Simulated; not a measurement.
# SrZrO3, PBE: a self-consistent calculation at fixed positions

Program: an electronic-structure code (development build), plane waves with its own PAW datasets. The cell is a known structure type with other elements put in, at an estimated volume. It was generated, and needn't be a real material.

## Input

Lengths are in Å, energies in eV and positions fractional. Keys for the starting density, mixing and convergence are left out.

```yaml
crystal:
  lattice:
    - [4.123546, 0.0, 0.0]
    - [0.0, 4.123546, 0.0]
    - [0.0, 0.0, 4.123546]
  atoms:
    - { symbol: Sr, position: [0.0, 0.0, 0.0] }
    - { symbol: Zr, position: [0.5, 0.5, 0.5] }
    - { symbol: O, position: [0.5, 0.5, 0.0] }
    - { symbol: O, position: [0.0, 0.5, 0.5] }
    - { symbol: O, position: [0.5, 0.0, 0.5] }
kpoints:
  mp_grid: { grid: [5, 5, 5], shift: [0.5, 0.5, 0.5] }
magnetization:
  spin_polarized: false
scf:
  occupations: { method: gaussian, width: 0.0722 }
  lower_state_search: "off"
hamiltonian:
  pseudopotentials: { kind: paw }
  xc: pbe
basis:
  ecutwfc: 420
```

## Result

- Free energy: -9439.1185 eV per cell, -1887.8237 eV per atom (its zero depends on the PAW datasets)
- Energy extrapolated to zero smearing: -9439.1185 eV per cell
- Valence electrons: 40
- k-points at the start of the run: 10
- Spin: not polarised

Electrons near each atom are the smooth valence density's integral over a sphere (radii in Å: Sr 1.40, Zr 1.40, O 0.95). The spheres may overlap, only waves up to 11 Å⁻¹ are summed, and the values aren't ionic charges.

| Atom | Electrons |
|---|---|
| Sr 1 | 7.97 |
| Zr 2 | 10.66 |
| O 3 | 5.75 |
| O 4 | 5.75 |
| O 5 | 5.75 |

Long-wave Fourier components of the smooth valence density, as its integral over the cell times exp(-iG·r), in electrons:

| h k l | d, Å | Re | Im |
|---|---|---|---|
| 0 0 1 | 4.123 | -6.87 | 0.00 |
| 0 1 0 | 4.123 | -6.87 | 0.00 |
| 1 0 0 | 4.123 | -6.87 | 0.00 |
| 0 1 1 | 2.916 | 5.68 | 0.00 |
| 0 1 -1 | 2.916 | 5.68 | 0.00 |
| 1 0 1 | 2.916 | 5.68 | 0.00 |
| 1 0 -1 | 2.916 | 5.68 | 0.00 |
| 1 1 0 | 2.916 | 5.68 | 0.00 |
| 1 -1 0 | 2.916 | 5.68 | 0.00 |
| 1 1 1 | 2.381 | 10.3 | 0.00 |
| 1 1 -1 | 2.381 | 10.3 | 0.00 |
| 1 -1 1 | 2.381 | 10.3 | 0.00 |
| 1 -1 -1 | 2.381 | 10.3 | 0.00 |
| 0 0 2 | 2.062 | 15.4 | 0.00 |

This state isn't known to be the ground state.
